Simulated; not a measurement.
# H2Al2Sr, a composed functional: a self-consistent calculation at fixed positions

Program: an electronic-structure code (development build), plane waves with its own PAW datasets. The cell is strained, with displaced atoms. It was generated, and needn't be a real material.

## Input

Lengths are in Å, energies in eV and positions fractional. Keys for the starting density, mixing and convergence are left out.

```yaml
crystal:
  lattice:
    - [2.261078, 3.842453, -0.099919]
    - [-2.302583, 3.866416, -0.122077]
    - [0.023119, -0.133724, 4.91814]
  atoms:
    - { symbol: H, position: [0.375711, 0.327797, 0.135963] }
    - { symbol: H, position: [0.667844, 0.668256, 0.913804] }
    - { symbol: Al, position: [0.311307, 0.392572, 0.478042] }
    - { symbol: Al, position: [0.689057, 0.649827, 0.517937] }
    - { symbol: Sr, position: [0.990291, 0.049544, 0.966507] }
kpoints:
  mp_grid: { grid: [3, 3, 2], shift: [0, 0, 0] }
magnetization:
  spin_polarized: false
scf:
  occupations: { method: fermi_dirac, width: 0.0551 }
hamiltonian:
  pseudopotentials: { kind: paw }
  xc:
    exchange: pbe
    correlation: pbe
    exx: [{ coeff: 0.151, omega: 1.1 }, { coeff: 0.054 }]
basis:
  ecutwfc: 420
```

## Result

The hybrid ran on the mesh above. Its free energy and density were then corrected to a 5×5×4 mesh, by adding the change that a PBE run showed between the two meshes.

- Free energy: -4653.5495 eV per cell, -930.7099 eV per atom (its zero depends on the PAW datasets)
- Valence electrons: 18
- k-points at the start of the run: 10
- Spin: not polarised

Electrons near each atom are the smooth valence density's integral over a sphere (radii in Å: H 0.66, Al 1.40, Sr 1.40). The spheres may overlap, only waves up to 11 Å⁻¹ are summed, and the values aren't ionic charges.

| Atom | Electrons |
|---|---|
| H 1 | 0.67 |
| H 2 | 0.63 |
| Al 3 | 2.25 |
| Al 4 | 2.13 |
| Sr 5 | 8.01 |

Long-wave Fourier components of the smooth valence density, as its integral over the cell times exp(-iG·r), in electrons:

| h k l | d, Å | Re | Im |
|---|---|---|---|
| 0 0 1 | 4.912 | 4.88 | 1.25 |
| 0 1 0 | 3.943 | 3.32 | -1.68 |
| 1 0 0 | 3.908 | 4.10 | 0.51 |
| 1 1 0 | 3.850 | 4.16 | -1.25 |
| 0 1 -1 | 3.131 | 5.46 | -2.50 |
| 1 1 -1 | 3.116 | 3.24 | -2.25 |
| 1 0 -1 | 3.089 | 5.35 | -0.70 |
| 1 0 1 | 3.028 | 3.32 | 1.68 |
| 0 1 1 | 3.022 | 3.88 | -0.34 |
| 1 1 1 | 2.951 | 5.34 | -0.35 |
| 0 0 2 | 2.456 | 3.79 | 1.34 |
| 1 -1 0 | 2.282 | 3.88 | 0.93 |
| 1 2 0 | 2.247 | 3.51 | -1.67 |
| 2 1 0 | 2.227 | 3.63 | -0.80 |

This state isn't known to be the ground state.
